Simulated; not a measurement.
# Gd2S2O2, a composed functional: a self-consistent calculation at fixed positions

Program: an electronic-structure code (development build), plane waves with its own PAW datasets. The cell is a known structure type with other elements put in, then strained and with its atoms displaced. It was generated, and needn't be a real material.

## Input

Lengths are in Å, energies in eV and positions fractional. Keys for the starting density, mixing and convergence are left out.

```yaml
crystal:
  lattice:
    - [3.93965, 0.037442, 0.110715]
    - [0.037442, 3.991785, 0.041632]
    - [0.197977, 0.074444, 6.933639]
  atoms:
    - { symbol: Gd, position: [0.27524, 0.266874, 0.159024] }
    - { symbol: Gd, position: [0.755039, 0.761229, 0.814891] }
    - { symbol: S, position: [0.215289, 0.235484, 0.621773] }
    - { symbol: S, position: [0.76443, 0.73144, 0.348536] }
    - { symbol: O, position: [0.73066, 0.212649, 0.008931] }
    - { symbol: O, position: [0.23462, 0.762184, 0.010678] }
kpoints:
  mp_grid: { grid: [5, 5, 3], shift: [0.0, 0.5, 0.0] }
magnetization:
  spin_polarized: false
scf:
  occupations: { method: fermi_dirac }
  lower_state_search: "off"
hamiltonian:
  pseudopotentials: { kind: paw }
  xc: { exchange: { rpw86: 0.13, slater: 0.87 }, correlation: lyp }
basis:
  ecutwfc: 420
```

## Result

- Free energy: -21001.4376 eV per cell, -3500.2396 eV per atom (its zero depends on the PAW datasets)
- Energy extrapolated to zero smearing: -21000.7180 eV per cell
- Valence electrons: 60
- k-points at the start of the run: 38
- Spin: not polarised

Electrons near each atom are the smooth valence density's integral over a sphere (radii in Å: Gd 1.40, S 1.32, O 0.95). The spheres may overlap, only waves up to 11 Å⁻¹ are summed, and the values aren't ionic charges.

| Atom | Electrons |
|---|---|
| Gd 1 | 16.02 |
| Gd 2 | 15.77 |
| S 3 | 5.05 |
| S 4 | 5.01 |
| O 5 | 5.64 |
| O 6 | 5.60 |

Long-wave Fourier components of the smooth valence density, as its integral over the cell times exp(-iG·r), in electrons:

| h k l | d, Å | Re | Im |
|---|---|---|---|
| 0 0 1 | 6.924 | 19.5 | -0.13 |
| 0 1 0 | 3.991 | 1.04 | 0.13 |
| 1 0 0 | 3.934 | -0.58 | 0.17 |
| 1 0 1 | 3.507 | -17.5 | 0.95 |
| 0 1 1 | 3.488 | -14.5 | 1.16 |
| 0 0 2 | 3.462 | -4.14 | -3.52 |
| 0 1 -1 | 3.427 | 16.6 | -3.30 |
| 1 0 -1 | 3.341 | 13.8 | -3.30 |
| 1 1 0 | 2.827 | -15.6 | 4.43 |
| 1 -1 0 | 2.777 | 15.4 | -0.55 |
| 1 0 2 | 2.675 | -19.1 | -2.04 |
| 1 1 1 | 2.669 | 3.52 | 2.57 |
| 0 1 2 | 2.642 | -17.6 | -2.31 |
| 1 -1 1 | 2.600 | -3.03 | 0.72 |

This state isn't known to be the ground state.
